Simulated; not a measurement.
# KZn3P3, r2SCAN: a self-consistent calculation at fixed positions

Program: an electronic-structure code (development build), plane waves with its own PAW datasets. The cell is a crystal's, with a point defect. It was generated, and needn't be a real material.

## Input

Lengths are in Å, energies in eV and positions fractional. Keys for the starting density, mixing and convergence are left out.

```yaml
crystal:
  lattice:
    - [4.090547, -0.024072, -0.009032]
    - [-2.06612, 3.597585, 0.020997]
    - [-0.011543, -2.336761, 11.646465]
  atoms:
    - { symbol: K, position: [0.51809, 0.093925, 0.512078] }
    - { symbol: Zn, position: [0.328273, 0.631065, 0.911917] }
    - { symbol: Zn, position: [0.103302, 0.186837, 0.236034] }
    - { symbol: Zn, position: [0.903336, 0.818144, 0.752452] }
    - { symbol: P, position: [0.214313, 0.447377, 0.688531] }
    - { symbol: P, position: [0.761615, 0.530566, 0.315526] }
    - { symbol: P, position: [0.924355, 0.931053, 0.987101] }
kpoints:
  mp_grid: { grid: [5, 5, 2], shift: [0.0, 0.5, 0.5] }
magnetization:
  spin_polarized: false
scf:
  occupations: { method: fermi_dirac }
  lower_state_search: "off"
hamiltonian:
  pseudopotentials: { kind: paw }
  xc: r2scan
basis:
  ecutwfc: 500
```

## Result

- Free energy: -13797.0906 eV per cell, -1971.0129 eV per atom (its zero depends on the PAW datasets)
- Energy extrapolated to zero smearing: -13797.0078 eV per cell
- Valence electrons: 60
- k-points at the start of the run: 25
- Spin: not polarised

Electrons near each atom are the smooth valence density's integral over a sphere (radii in Å: K 1.40, Zn 1.40, P 1.39). The spheres may overlap, only waves up to 11 Å⁻¹ are summed, and the values aren't ionic charges.

| Atom | Electrons |
|---|---|
| K 1 | 7.89 |
| Zn 2 | 11.27 |
| Zn 3 | 11.02 |
| Zn 4 | 11.20 |
| P 5 | 4.46 |
| P 6 | 4.27 |
| P 7 | 4.31 |

Long-wave Fourier components of the smooth valence density, as its integral over the cell times exp(-iG·r), in electrons:

| h k l | d, Å | Re | Im |
|---|---|---|---|
| 0 0 1 | 11.657 | 3.64 | 7.21 |
| 0 0 2 | 5.829 | -10.8 | 7.62 |
| 0 0 3 | 3.886 | -1.85 | 10.9 |
| 0 1 -1 | 3.563 | 13.2 | 11.8 |
| 1 -1 0 | 3.555 | 10.6 | 5.99 |
| 0 1 0 | 3.518 | 3.32 | 4.05 |
| 1 0 0 | 3.518 | 7.43 | -6.50 |
| 1 -1 1 | 3.493 | 5.89 | 8.62 |
| 1 0 -1 | 3.465 | 6.72 | -4.92 |
| 1 -1 -1 | 3.315 | 4.39 | 11.8 |
| 0 1 -2 | 3.307 | 8.48 | 7.30 |
| 1 0 1 | 3.278 | 1.59 | -8.54 |
| 0 1 1 | 3.202 | -23.9 | 6.45 |
| 1 -1 2 | 3.170 | -23.1 | -1.12 |

This state isn't known to be the ground state.
